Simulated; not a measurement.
# Nd2, a composed functional: a self-consistent calculation at fixed positions

Program: an electronic-structure code (development build), plane waves with its own PAW datasets. The cell is a known structure type with other elements put in, at an estimated volume. It was generated, and needn't be a real material.

## Input

Lengths are in Å, energies in eV and positions fractional. Keys for the starting density, mixing and convergence are left out.

```yaml
crystal:
  lattice:
    - [1.883915, 3.263034, 0.0]
    - [-1.883915, 3.263034, 0.0]
    - [0.0, 0.0, 5.914903]
  atoms:
    - { symbol: Nd, position: [0.33333, 0.33334, 0.25] }
    - { symbol: Nd, position: [0.66666, 0.66667, 0.75] }
kpoints:
  mp_grid: { grid: [3, 3, 2], shift: [0, 0, 0] }
magnetization:
  spin_polarized: false
scf:
  occupations: { method: fermi_dirac, width: 0.0183 }
hamiltonian:
  pseudopotentials: { kind: paw }
  xc: { exchange: pbe, correlation: pbe, exx: { coeff: 0.066 } }
basis:
  ecutwfc: 420
```

## Result

The hybrid ran on the mesh above. Its free energy and density were then corrected to a 6×6×3 mesh, by adding the change that a PBE run showed between the two meshes.

- Free energy: -14656.8736 eV per cell, -7328.4368 eV per atom (its zero depends on the PAW datasets)
- Valence electrons: 28
- k-points at the start of the run: 6
- Spin: not polarised

Electrons near each atom are the smooth valence density's integral over a sphere (radii in Å: Nd 1.40). The spheres may overlap, only waves up to 11 Å⁻¹ are summed, and the values aren't ionic charges.

| Atom | Electrons |
|---|---|
| Nd 1 | 11.51 |
| Nd 2 | 11.51 |

Long-wave Fourier components of the smooth valence density, as its integral over the cell times exp(-iG·r), in electrons:

| h k l | d, Å | Re | Im |
|---|---|---|---|
| 0 1 0 | 3.263 | -7.14 | 0.00 |
| 1 0 0 | 3.263 | -7.14 | 0.00 |
| 1 1 0 | 3.263 | -7.14 | 0.00 |
| 0 0 2 | 2.958 | -12.7 | 0.00 |
| 0 1 1 | 2.857 | -10.6 | 0.00 |
| 0 1 -1 | 2.857 | 10.6 | 0.00 |
| 1 0 1 | 2.857 | -10.6 | 0.00 |
| 1 0 -1 | 2.857 | 10.6 | 0.00 |
| 1 1 1 | 2.857 | 10.6 | 0.00 |
| 1 1 -1 | 2.857 | -10.6 | 0.00 |
| 0 1 2 | 2.191 | 4.02 | 0.00 |
| 0 1 -2 | 2.191 | 4.02 | 0.00 |
| 1 0 2 | 2.191 | 4.02 | 0.00 |
| 1 0 -2 | 2.191 | 4.02 | 0.00 |

A later search on this cell and these settings reached a lower state, so the state above isn't the ground state.
